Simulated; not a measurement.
# C4Ho2Li2, PBE: a self-consistent calculation at fixed positions

Program: an electronic-structure code (development build), plane waves with its own PAW datasets. The cell is a known structure type with other elements put in, at an estimated volume. It was generated, and needn't be a real material.

## Input

Lengths are in Å, energies in eV and positions fractional. Keys for the starting density, mixing and convergence are left out.

```yaml
crystal:
  lattice:
    - [0.0, 4.23476488, 0.0]
    - [4.23476488, 0.0, 0.0]
    - [2.11738244, 2.11738244, -4.77888703]
  atoms:
    - { symbol: C, position: [0.219, 0.219, 0.562] }
    - { symbol: C, position: [0.969, 0.469, 0.062] }
    - { symbol: C, position: [0.531, 0.031, 0.938] }
    - { symbol: C, position: [0.781, 0.781, 0.438] }
    - { symbol: Ho, position: [0.0, 0.0, 0.0] }
    - { symbol: Ho, position: [0.75, 0.25, 0.5] }
    - { symbol: Li, position: [0.5, 0.5, 0.0] }
    - { symbol: Li, position: [0.25, 0.75, 0.5] }
kpoints:
  mp_grid: { grid: [5, 5, 4], shift: [0.5, 0.5, 0.0] }
magnetization:
  spin_polarized: true
scf:
  occupations: { method: fermi_dirac }
hamiltonian:
  pseudopotentials: { kind: paw }
  xc: pbe
basis:
  ecutwfc: 420
```

## Result

- Free energy: -24041.9411 eV per cell, -3005.2426 eV per atom (its zero depends on the PAW datasets)
- Energy extrapolated to zero smearing: -24041.8125 eV per cell
- Valence electrons: 64
- k-points at the start of the run: 33
- Spin: collinear
- Total spin moment of the cell: about 6.4 μB

Electrons near each atom are the smooth valence density's integral over a sphere (radii in Å: C 1.06, Ho 1.40, Li 1.40). The spheres may overlap, only waves up to 11 Å⁻¹ are summed, and the values aren't ionic charges. The spin moments are the program's own, from other spheres that don't overlap.

| Atom | Electrons | Spin moment, μB |
|---|---|---|
| C 1 | 3.77 | -0.21 |
| C 2 | 3.77 | -0.21 |
| C 3 | 3.77 | -0.21 |
| C 4 | 3.77 | -0.21 |
| Ho 5 | 20.05 | 3.68 |
| Ho 6 | 20.05 | 3.68 |
| Li 7 | 3.40 | -0.01 |
| Li 8 | 3.40 | -0.01 |

Long-wave Fourier components of the smooth valence density, as its integral over the cell times exp(-iG·r), in electrons:

| h k l | d, Å | Re | Im |
|---|---|---|---|
| 0 1 0 | 3.872 | 14.7 | -14.7 |
| 0 1 1 | 3.872 | 14.7 | 14.7 |
| 1 0 0 | 3.872 | 14.7 | 14.7 |
| 1 0 1 | 3.872 | 14.7 | -14.7 |
| 0 1 2 | 2.546 | 7.92 | -7.92 |
| 0 1 -1 | 2.546 | 7.92 | 7.92 |
| 1 0 2 | 2.546 | 7.92 | 7.92 |
| 1 0 -1 | 2.546 | 7.92 | -7.92 |
| 1 1 0 | 2.538 | 20.1 | 0.00 |
| 1 1 2 | 2.538 | 20.1 | 0.00 |
| 1 -1 1 | 2.538 | 20.1 | 0.00 |
| 1 -1 -1 | 2.538 | 20.1 | 0.00 |
| 0 0 2 | 2.389 | 30.6 | 0.00 |
| 0 2 1 | 2.117 | 28.2 | 0.00 |

This state isn't known to be the ground state. An open f shell has many self-consistent states, and a run often ends in a higher one.
